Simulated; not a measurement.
# Cl12K4Co2, r2SCAN: a self-consistent calculation at fixed positions

Program: an electronic-structure code (development build), plane waves with its own PAW datasets. The cell is disordered. It was generated, and needn't be a real material.

## Input

Lengths are in Å, energies in eV and positions fractional. Keys for the starting density, mixing and convergence are left out.

```yaml
crystal:
  lattice:
    - [7.693421, -1.105926, -0.611261]
    - [-0.633185, 7.958194, 0.505978]
    - [0.511954, -0.167143, 7.167354]
  atoms:
    - { symbol: Cl, position: [0.470954, 0.455502, 0.085271] }
    - { symbol: Cl, position: [0.154117, 0.762191, 0.152124] }
    - { symbol: Cl, position: [0.978016, 0.03084, 0.621904] }
    - { symbol: Cl, position: [0.758787, 0.767507, 0.539247] }
    - { symbol: Cl, position: [0.104239, 0.538766, 0.929206] }
    - { symbol: Cl, position: [0.608648, 0.5055, 0.72164] }
    - { symbol: Cl, position: [0.082274, 0.801808, 0.475584] }
    - { symbol: Cl, position: [0.184596, 0.423659, 0.223045] }
    - { symbol: Cl, position: [0.235509, 0.207457, 0.456063] }
    - { symbol: Cl, position: [0.556109, 0.310618, 0.428438] }
    - { symbol: Cl, position: [0.128004, 0.986077, 0.914458] }
    - { symbol: Cl, position: [0.68969, 0.058236, 0.502362] }
    - { symbol: K, position: [0.944817, 0.410442, 0.56001] }
    - { symbol: K, position: [0.773122, 0.263531, 0.055459] }
    - { symbol: K, position: [0.406695, 0.804622, 0.737247] }
    - { symbol: K, position: [0.762854, 0.790379, 0.100254] }
    - { symbol: Co, position: [0.286315, 0.326593, 0.794828] }
    - { symbol: Co, position: [0.398195, 0.985051, 0.313542] }
kpoints:
  mp_grid: { grid: [3, 3, 3], shift: [0.5, 0.5, 0.5] }
magnetization:
  spin_polarized: false
scf:
  occupations: { method: gaussian, width: 0.136 }
  lower_state_search: "off"
hamiltonian:
  pseudopotentials: { kind: paw }
  xc: r2scan
total_charge: 1
basis:
  ecutwfc: 500
```

## Result

- Free energy: -29440.1006 eV per cell, -1635.5611 eV per atom (its zero depends on the PAW datasets)
- Energy extrapolated to zero smearing: -29440.0119 eV per cell
- Valence electrons: 153
- k-points at the start of the run: 14
- Spin: not polarised

Electrons near each atom are the smooth valence density's integral over a sphere (radii in Å: Cl 1.28, K 1.40, Co 1.39). The spheres may overlap, only waves up to 11 Å⁻¹ are summed, and the values aren't ionic charges.

| Atom | Electrons |
|---|---|
| Cl 1 | 6.20 |
| Cl 2 | 6.19 |
| Cl 3 | 6.23 |
| Cl 4 | 6.21 |
| Cl 5 | 6.23 |
| Cl 6 | 6.17 |
| Cl 7 | 6.21 |
| Cl 8 | 6.19 |
| Cl 9 | 6.15 |
| Cl 10 | 6.18 |
| Cl 11 | 6.15 |
| Cl 12 | 6.20 |
| K 13 | 7.86 |
| K 14 | 7.80 |
| K 15 | 7.82 |
| K 16 | 7.80 |
| Co 17 | 15.83 |
| Co 18 | 15.89 |

Long-wave Fourier components of the smooth valence density, as its integral over the cell times exp(-iG·r), in electrons:

| h k l | d, Å | Re | Im |
|---|---|---|---|
| 0 1 0 | 7.791 | 2.31 | -8.90 |
| 1 0 0 | 7.598 | -5.07 | -21.9 |
| 0 0 1 | 7.183 | -10.8 | 2.25 |
| 1 -1 0 | 6.175 | 5.57 | -6.96 |
| 0 1 1 | 5.373 | -10.1 | -12.2 |
| 1 0 1 | 5.228 | 5.34 | -0.03 |
| 1 0 -1 | 5.212 | -0.74 | -13.5 |
| 0 1 -1 | 5.194 | -24.1 | 17.3 |
| 1 1 0 | 4.917 | -11.8 | 5.49 |
| 1 -1 -1 | 4.740 | 17.9 | -16.9 |
| 1 -1 1 | 4.627 | -6.83 | 29.4 |
| 1 1 1 | 4.103 | 11.8 | 10.9 |
| 1 1 -1 | 4.013 | 8.29 | 1.93 |
| 0 2 0 | 3.896 | -0.22 | 32.5 |

This state isn't known to be the ground state.
